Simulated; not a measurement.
# Sb2Na2Ti2O, BLYP with spin-orbit coupling: a self-consistent calculation at fixed positions

Program: an electronic-structure code (development build), plane waves with its own PAW datasets. The cell is strained, with displaced atoms. It was generated, and needn't be a real material.

## Input

Lengths are in Å, energies in eV and positions fractional. Keys for the starting density, mixing and convergence are left out.

```yaml
crystal:
  lattice:
    - [-0.058534, 4.105827, -0.083752]
    - [4.114864, -0.058534, -0.03758]
    - [2.103088, 2.190621, -8.09184]
  atoms:
    - { symbol: Sb, position: [0.141536, 0.109757, 0.761702] }
    - { symbol: Sb, position: [0.78718, 0.884424, 0.254027] }
    - { symbol: Na, position: [0.301158, 0.273522, 0.388915] }
    - { symbol: Na, position: [0.599956, 0.645187, 0.661527] }
    - { symbol: Ti, position: [0.499409, 0.002744, 0.015484], spin: 1, spin_axis: [0.24333, 0.25346, -0.93624] }
    - { symbol: Ti, position: [0.992054, 0.520416, 0.005577], spin: 1, spin_axis: [0.24333, 0.25346, -0.93624] }
    - { symbol: O, position: [0.528634, 0.490081, 0.002577] }
kpoints:
  mp_grid: { grid: [5, 5, 3], shift: [0.0, 0.5, 0.0] }
magnetization:
  noncollinear: true
  spin_orbit: true
scf:
  occupations: { method: fermi_dirac }
hamiltonian:
  pseudopotentials: { kind: paw_fr }
  xc: blyp
basis:
  ecutwfc: 420
```

## Result

- Free energy: -21571.9054 eV per cell, -3081.7008 eV per atom (its zero depends on the PAW datasets)
- Energy extrapolated to zero smearing: -21571.8448 eV per cell
- Valence electrons: 78
- k-points at the start of the run: 75
- Spin: spinor wavefunctions, with every site's spin moment under 0.01 μB

Electrons near each atom are the smooth valence density's integral over a sphere (radii in Å: Sb 1.40, Na 1.40, Ti 1.40, O 0.95). The spheres may overlap, only waves up to 11 Å⁻¹ are summed, and the values aren't ionic charges.

| Atom | Electrons |
|---|---|
| Sb 1 | 13.41 |
| Sb 2 | 13.40 |
| Na 3 | 8.36 |
| Na 4 | 8.42 |
| Ti 5 | 11.22 |
| Ti 6 | 11.26 |
| O 7 | 5.77 |

Long-wave Fourier components of the smooth valence density, as its integral over the cell times exp(-iG·r), in electrons:

| h k l | d, Å | Re | Im |
|---|---|---|---|
| 0 0 1 | 8.025 | 17.5 | 0.17 |
| 1 0 1 | 4.014 | 11.6 | 4.95 |
| 0 0 2 | 4.013 | -1.31 | 0.34 |
| 0 1 1 | 4.003 | 3.29 | -0.88 |
| 0 1 0 | 3.966 | 6.08 | -0.48 |
| 1 0 0 | 3.935 | -3.86 | 0.81 |
| 1 0 2 | 3.323 | 0.08 | 1.34 |
| 0 1 2 | 3.292 | -5.39 | 0.07 |
| 0 1 -1 | 3.231 | -4.64 | 5.46 |
| 1 0 -1 | 3.192 | -8.50 | 2.31 |
| 1 -1 0 | 2.948 | 18.7 | 1.51 |
| 1 1 1 | 2.863 | 18.3 | 9.27 |
| 1 -1 1 | 2.781 | -13.1 | 0.60 |
| 1 -1 -1 | 2.753 | -21.2 | -6.06 |

This state isn't known to be the ground state.
